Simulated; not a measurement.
# Ru2As4, BLYP: a self-consistent calculation at fixed positions

Program: an electronic-structure code (development build), plane waves with its own PAW datasets. The cell is strained, with displaced atoms. It was generated, and needn't be a real material.

## Input

Lengths are in Å, energies in eV and positions fractional. Keys for the starting density, mixing and convergence are left out.

```yaml
crystal:
  lattice:
    - [5.383481, 0.035376, -0.075041]
    - [0.0403, 6.140035, 0.021884]
    - [-0.04104, 0.010506, 3.028727]
  atoms:
    - { symbol: Ru, position: [0.999729, 0.005539, 0.018064] }
    - { symbol: Ru, position: [0.499092, 0.502504, 0.480866] }
    - { symbol: As, position: [0.170592, 0.363326, 0.987481] }
    - { symbol: As, position: [0.822006, 0.637407, 0.003955] }
    - { symbol: As, position: [0.657804, 0.134257, 0.484448] }
    - { symbol: As, position: [0.333135, 0.858066, 0.48245] }
kpoints:
  mp_grid: { grid: [4, 3, 6], shift: [0.5, 0.5, 0.0] }
magnetization:
  spin_polarized: false
scf:
  occupations: { method: fermi_dirac }
  lower_state_search: "off"
hamiltonian:
  pseudopotentials: { kind: paw }
  xc: blyp
basis:
  ecutwfc: 420
```

## Result

- Free energy: -31252.9700 eV per cell, -5208.8283 eV per atom (its zero depends on the PAW datasets)
- Energy extrapolated to zero smearing: -31252.9652 eV per cell
- Valence electrons: 92
- k-points at the start of the run: 36
- Spin: not polarised

Electrons near each atom are the smooth valence density's integral over a sphere (radii in Å: Ru 1.40, As 1.40). The spheres may overlap, only waves up to 11 Å⁻¹ are summed, and the values aren't ionic charges.

| Atom | Electrons |
|---|---|
| Ru 1 | 15.45 |
| Ru 2 | 15.57 |
| As 3 | 14.34 |
| As 4 | 14.33 |
| As 5 | 14.35 |
| As 6 | 14.39 |

Long-wave Fourier components of the smooth valence density, as its integral over the cell times exp(-iG·r), in electrons:

| h k l | d, Å | Re | Im |
|---|---|---|---|
| 0 1 0 | 6.139 | -0.14 | 0.18 |
| 1 0 0 | 5.382 | -1.68 | -0.16 |
| 1 1 0 | 4.074 | 8.46 | -0.62 |
| 1 -1 0 | 4.021 | 9.50 | 0.82 |
| 0 2 0 | 3.070 | 13.3 | -1.16 |
| 0 0 1 | 3.028 | 0.07 | -3.87 |
| 0 1 1 | 2.723 | -5.98 | -2.22 |
| 0 1 -1 | 2.708 | -7.66 | 0.85 |
| 2 0 0 | 2.691 | -1.92 | -0.86 |
| 1 2 0 | 2.682 | 32.1 | 1.24 |
| 1 0 -1 | 2.671 | 34.7 | -0.76 |
| 1 -2 0 | 2.651 | -31.3 | 0.07 |
| 1 0 1 | 2.608 | 35.4 | 1.82 |
| 2 1 0 | 2.477 | -21.2 | -1.78 |

This state isn't known to be the ground state.
